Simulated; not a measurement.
# Si2Se2Hf2, a composed functional: a self-consistent calculation at fixed positions

Program: an electronic-structure code (development build), plane waves with its own PAW datasets. The cell is a known structure type with other elements put in, at an estimated volume. It was generated, and needn't be a real material.

## Input

Lengths are in Å, energies in eV and positions fractional. Keys for the starting density, mixing and convergence are left out.

```yaml
crystal:
  lattice:
    - [3.603939, 0.0, 0.0]
    - [0.0, 3.603939, 0.0]
    - [0.0, 0.0, 8.190771]
  atoms:
    - { symbol: Si, position: [0.0, 0.0, 0.0] }
    - { symbol: Si, position: [0.5, 0.5, 0.0] }
    - { symbol: Se, position: [0.0, 0.5, 0.615] }
    - { symbol: Se, position: [0.5, 0.0, 0.385] }
    - { symbol: Hf, position: [0.0, 0.5, 0.269] }
    - { symbol: Hf, position: [0.5, 0.0, 0.731] }
kpoints:
  mp_grid: { grid: [5, 5, 3], shift: [0.5, 0.5, 0.5] }
magnetization:
  spin_polarized: false
scf:
  occupations: { method: fermi_dirac, width: 0.0411 }
  lower_state_search: "off"
hamiltonian:
  pseudopotentials: { kind: paw }
  xc: { exchange: r2scan, correlation: pbesol }
basis:
  ecutwfc: 500
```

## Result

- Free energy: -43747.4971 eV per cell, -7291.2495 eV per atom (its zero depends on the PAW datasets)
- Energy extrapolated to zero smearing: -43747.4948 eV per cell
- Valence electrons: 92
- k-points at the start of the run: 12
- Spin: not polarised

Electrons near each atom are the smooth valence density's integral over a sphere (radii in Å: Si 1.40, Se 1.40, Hf 1.40). The spheres may overlap, only waves up to 11 Å⁻¹ are summed, and the values aren't ionic charges.

| Atom | Electrons |
|---|---|
| Si 1 | 3.56 |
| Si 2 | 3.56 |
| Se 3 | 15.40 |
| Se 4 | 15.40 |
| Hf 5 | 23.99 |
| Hf 6 | 23.99 |

Long-wave Fourier components of the smooth valence density, as its integral over the cell times exp(-iG·r), in electrons:

| h k l | d, Å | Re | Im |
|---|---|---|---|
| 0 0 1 | 8.191 | -21.6 | 0.00 |
| 0 0 2 | 4.095 | -32.5 | 0.00 |
| 0 1 1 | 3.299 | 0.00 | 21.3 |
| 0 1 -1 | 3.299 | 0.00 | -21.3 |
| 1 0 1 | 3.299 | 0.00 | -21.3 |
| 1 0 -1 | 3.299 | 0.00 | 21.3 |
| 0 0 3 | 2.730 | 24.3 | 0.00 |
| 0 1 2 | 2.705 | 0.00 | 12.7 |
| 0 1 -2 | 2.705 | 0.00 | -12.7 |
| 1 0 2 | 2.705 | 0.00 | -12.7 |
| 1 0 -2 | 2.705 | 0.00 | 12.7 |
| 1 1 0 | 2.548 | -49.0 | 0.00 |
| 1 -1 0 | 2.548 | -49.0 | 0.00 |
| 1 1 1 | 2.433 | 18.6 | 0.00 |

This state isn't known to be the ground state.
